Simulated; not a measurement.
# Hf4CuSi4, r2SCAN: a self-consistent calculation at fixed positions

Program: an electronic-structure code (development build), plane waves with its own PAW datasets. The cell is disordered. It was generated, and needn't be a real material.

## Input

Lengths are in Å, energies in eV and positions fractional. Keys for the starting density, mixing and convergence are left out.

```yaml
crystal:
  lattice:
    - [4.276037, 0.306818, 1.435434]
    - [-0.094836, 7.144361, 0.19518]
    - [0.384953, -0.360148, 5.643936]
  atoms:
    - { symbol: Hf, position: [0.821753, 0.399862, 0.951134] }
    - { symbol: Hf, position: [0.094018, 0.880332, 0.394995] }
    - { symbol: Hf, position: [0.148429, 0.449896, 0.366045] }
    - { symbol: Hf, position: [0.341936, 0.808658, 0.816907] }
    - { symbol: Cu, position: [0.671007, 0.045466, 0.133872] }
    - { symbol: Si, position: [0.642783, 0.133359, 0.702092] }
    - { symbol: Si, position: [0.439931, 0.440673, 0.694558] }
    - { symbol: Si, position: [0.194702, 0.146337, 0.06438] }
    - { symbol: Si, position: [0.668073, 0.665852, 0.328264] }
kpoints:
  mp_grid: { grid: [4, 3, 4], shift: [0.0, 0.5, 0.5] }
magnetization:
  spin_polarized: false
scf:
  occupations: { method: gaussian, width: 0.0277 }
  lower_state_search: "off"
hamiltonian:
  pseudopotentials: { kind: paw }
  xc: r2scan
basis:
  ecutwfc: 500
```

## Result

- Free energy: -72119.6515 eV per cell, -8013.2946 eV per atom (its zero depends on the PAW datasets)
- Energy extrapolated to zero smearing: -72119.6493 eV per cell
- Valence electrons: 139
- k-points at the start of the run: 24
- Spin: not polarised

Electrons near each atom are the smooth valence density's integral over a sphere (radii in Å: Hf 1.40, Cu 1.40, Si 1.40). The spheres may overlap, only waves up to 11 Å⁻¹ are summed, and the values aren't ionic charges.

| Atom | Electrons |
|---|---|
| Hf 1 | 24.13 |
| Hf 2 | 24.07 |
| Hf 3 | 24.01 |
| Hf 4 | 23.95 |
| Cu 5 | 18.64 |
| Si 6 | 3.68 |
| Si 7 | 3.72 |
| Si 8 | 3.87 |
| Si 9 | 3.59 |

Long-wave Fourier components of the smooth valence density, as its integral over the cell times exp(-iG·r), in electrons:

| h k l | d, Å | Re | Im |
|---|---|---|---|
| 0 1 0 | 7.117 | 0.79 | 8.74 |
| 0 0 1 | 5.241 | 8.85 | -14.5 |
| 0 1 -1 | 4.360 | 11.1 | -11.2 |
| 1 0 0 | 4.174 | 15.8 | -11.7 |
| 1 0 1 | 4.113 | -19.3 | 13.6 |
| 0 1 1 | 4.093 | -9.62 | -20.0 |
| 1 1 0 | 3.741 | 14.8 | -5.31 |
| 1 1 1 | 3.610 | 37.4 | -9.50 |
| 0 2 0 | 3.559 | 21.5 | 49.7 |
| 1 -1 1 | 3.514 | -20.7 | -11.6 |
| 1 -1 0 | 3.475 | -44.8 | 5.12 |
| 0 2 -1 | 3.039 | 1.80 | 23.7 |
| 0 2 1 | 2.857 | -6.26 | -33.9 |
| 1 2 0 | 2.828 | 31.5 | 37.7 |

This state isn't known to be the ground state.
